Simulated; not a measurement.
# VF3K, a composed functional: a self-consistent calculation at fixed positions

Program: an electronic-structure code (development build), plane waves with its own PAW datasets. The cell is strained, with displaced atoms. It was generated, and needn't be a real material.

## Input

Lengths are in Å, energies in eV and positions fractional. Keys for the starting density, mixing and convergence are left out.

```yaml
crystal:
  lattice:
    - [4.269732, -0.032156, 0.007916]
    - [-0.032156, 4.087801, -0.039028]
    - [0.007916, -0.039028, 4.235737]
  atoms:
    - { symbol: V, position: [0.49616, 0.451693, 0.500166], spin: 2.0 }
    - { symbol: F, position: [0.485505, 0.516391, 0.007674], spin: 0.0 }
    - { symbol: F, position: [0.982275, 0.485928, 0.489104], spin: 0.0 }
    - { symbol: F, position: [0.513244, 0.995053, 0.525948], spin: 0.0 }
    - { symbol: K, position: [0.015697, 0.985758, 0.02125], spin: 0.0 }
kpoints:
  mp_grid: { grid: [3, 3, 3], shift: [0, 0, 0] }
magnetization:
  spin_polarized: true
scf:
  occupations: { method: gaussian, width: 0.0169 }
hamiltonian:
  pseudopotentials: { kind: paw }
  xc: { preset: r2scan0, exx: 0.056 }
basis:
  ecutwfc: 500
```

## Result

The hybrid ran on the mesh above. Its free energy and density were then corrected to a 4×5×4 mesh, by adding the change that an r2SCAN run showed between the two meshes.

- Free energy: -6894.7115 eV per cell, -1378.9423 eV per atom (its zero depends on the PAW datasets)
- Valence electrons: 43
- k-points at the start of the run: 14
- Spin: collinear
- Total spin moment of the cell: about 3.0 μB

Electrons near each atom are the smooth valence density's integral over a sphere (radii in Å: V 1.40, F 0.96, K 1.40). The spheres may overlap, only waves up to 11 Å⁻¹ are summed, and the values aren't ionic charges. The spin moments are the program's own, from other spheres that don't overlap.

| Atom | Electrons | Spin moment, μB |
|---|---|---|
| V 1 | 12.31 | 2.08 |
| F 2 | 6.75 | 0.02 |
| F 3 | 6.75 | 0.02 |
| F 4 | 6.80 | 0.04 |
| K 5 | 7.81 | 0.00 |

Long-wave Fourier components of the smooth valence density, as its integral over the cell times exp(-iG·r), in electrons:

| h k l | d, Å | Re | Im |
|---|---|---|---|
| 1 0 0 | 4.269 | -9.96 | -0.23 |
| 0 0 1 | 4.235 | -9.89 | -0.56 |
| 0 1 0 | 4.087 | -9.37 | -2.10 |
| 1 0 1 | 3.012 | 7.70 | -3.57 |
| 1 0 -1 | 3.002 | 7.92 | -0.19 |
| 1 -1 0 | 2.975 | 7.34 | -1.68 |
| 0 1 -1 | 2.969 | 7.41 | 2.96 |
| 1 1 0 | 2.930 | 7.38 | 1.76 |
| 0 1 1 | 2.914 | 7.33 | 4.66 |
| 1 -1 1 | 2.453 | 11.2 | 0.56 |
| 1 1 -1 | 2.422 | 11.6 | -0.49 |
| 1 -1 -1 | 2.416 | 11.4 | 2.94 |
| 1 1 1 | 2.397 | 11.2 | -2.90 |
| 2 0 0 | 2.135 | 22.2 | 0.69 |

This state isn't known to be the ground state. A hybrid can settle in a wrong state on a partly filled d or f shell, so these values are doubtful.
